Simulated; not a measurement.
# Eu2Bi4Mg4, PBE: a self-consistent calculation at fixed positions

Program: an electronic-structure code (development build), plane waves with its own PAW datasets. The cell matches entry 4326719 of the Crystallography Open Database, at 0.984 times its volume per atom.

## Input

Lengths are in Å, energies in eV and positions fractional. Keys for the starting density, mixing and convergence are left out.

```yaml
crystal:
  lattice:
    - [4.7462793, 0.0, 0.0]
    - [-4.7462793, 8.22080323, 0.0]
    - [0.0, 0.0, 7.79491528]
  atoms:
    - { symbol: Eu, position: [0.0, 0.0, 0.0] }
    - { symbol: Eu, position: [0.0, 0.5, 0.0] }
    - { symbol: Bi, position: [0.6667, 0.16665, 0.24992] }
    - { symbol: Bi, position: [0.6667, 0.66665, 0.24992] }
    - { symbol: Bi, position: [0.3333, 0.33335, 0.75008] }
    - { symbol: Bi, position: [0.3333, 0.83335, 0.75008] }
    - { symbol: Mg, position: [0.6667, 0.16665, 0.6276] }
    - { symbol: Mg, position: [0.6667, 0.66665, 0.6276] }
    - { symbol: Mg, position: [0.3333, 0.33335, 0.3724] }
    - { symbol: Mg, position: [0.3333, 0.83335, 0.3724] }
kpoints:
  mp_grid: { grid: [5, 3, 3], shift: [0.5, 0.5, 0.5] }
magnetization:
  spin_polarized: true
scf:
  occupations: { method: fermi_dirac, width: 0.0789 }
hamiltonian:
  pseudopotentials: { kind: paw }
  xc: pbe
basis:
  ecutwfc: 420
```

## Result

- Free energy: -74820.0985 eV per cell, -7482.0099 eV per atom (its zero depends on the PAW datasets)
- Energy extrapolated to zero smearing: -74820.0815 eV per cell
- Valence electrons: 134
- k-points at the start of the run: 23
- Spin: collinear
- Total spin moment of the cell: about 14.0 μB

Electrons near each atom are the smooth valence density's integral over a sphere (radii in Å: Eu 1.40, Bi 1.40, Mg 1.40). The spheres may overlap, only waves up to 11 Å⁻¹ are summed, and the values aren't ionic charges. The spin moments are the program's own, from other spheres that don't overlap.

| Atom | Electrons | Spin moment, μB |
|---|---|---|
| Eu 1 | 14.79 | 6.89 |
| Eu 2 | 14.79 | 6.89 |
| Bi 3 | 13.06 | -0.02 |
| Bi 4 | 13.06 | -0.02 |
| Bi 5 | 13.06 | -0.02 |
| Bi 6 | 13.06 | -0.02 |
| Mg 7 | 8.89 | -0.01 |
| Mg 8 | 8.89 | -0.01 |
| Mg 9 | 8.89 | -0.01 |
| Mg 10 | 8.89 | -0.01 |

Long-wave Fourier components of the smooth valence density, as its integral over the cell times exp(-iG·r), in electrons:

| h k l | d, Å | Re | Im |
|---|---|---|---|
| 0 0 1 | 7.795 | 4.76 | 0.00 |
| 0 2 0 | 4.110 | -12.7 | 0.00 |
| 1 0 0 | 4.110 | -12.7 | 0.00 |
| 1 -2 0 | 4.110 | -12.7 | 0.00 |
| 0 0 2 | 3.897 | -17.9 | 0.00 |
| 0 2 1 | 3.636 | 19.0 | 0.00 |
| 0 2 -1 | 3.636 | 47.2 | 0.00 |
| 1 0 1 | 3.636 | 47.2 | 0.00 |
| 1 0 -1 | 3.636 | 19.0 | 0.00 |
| 1 -2 1 | 3.636 | 19.0 | 0.00 |
| 1 -2 -1 | 3.636 | 47.2 | 0.00 |
| 0 2 2 | 2.828 | 9.92 | 0.00 |
| 0 2 -2 | 2.828 | 57.5 | 0.00 |
| 1 0 2 | 2.828 | 57.5 | 0.00 |

This state isn't known to be the ground state.
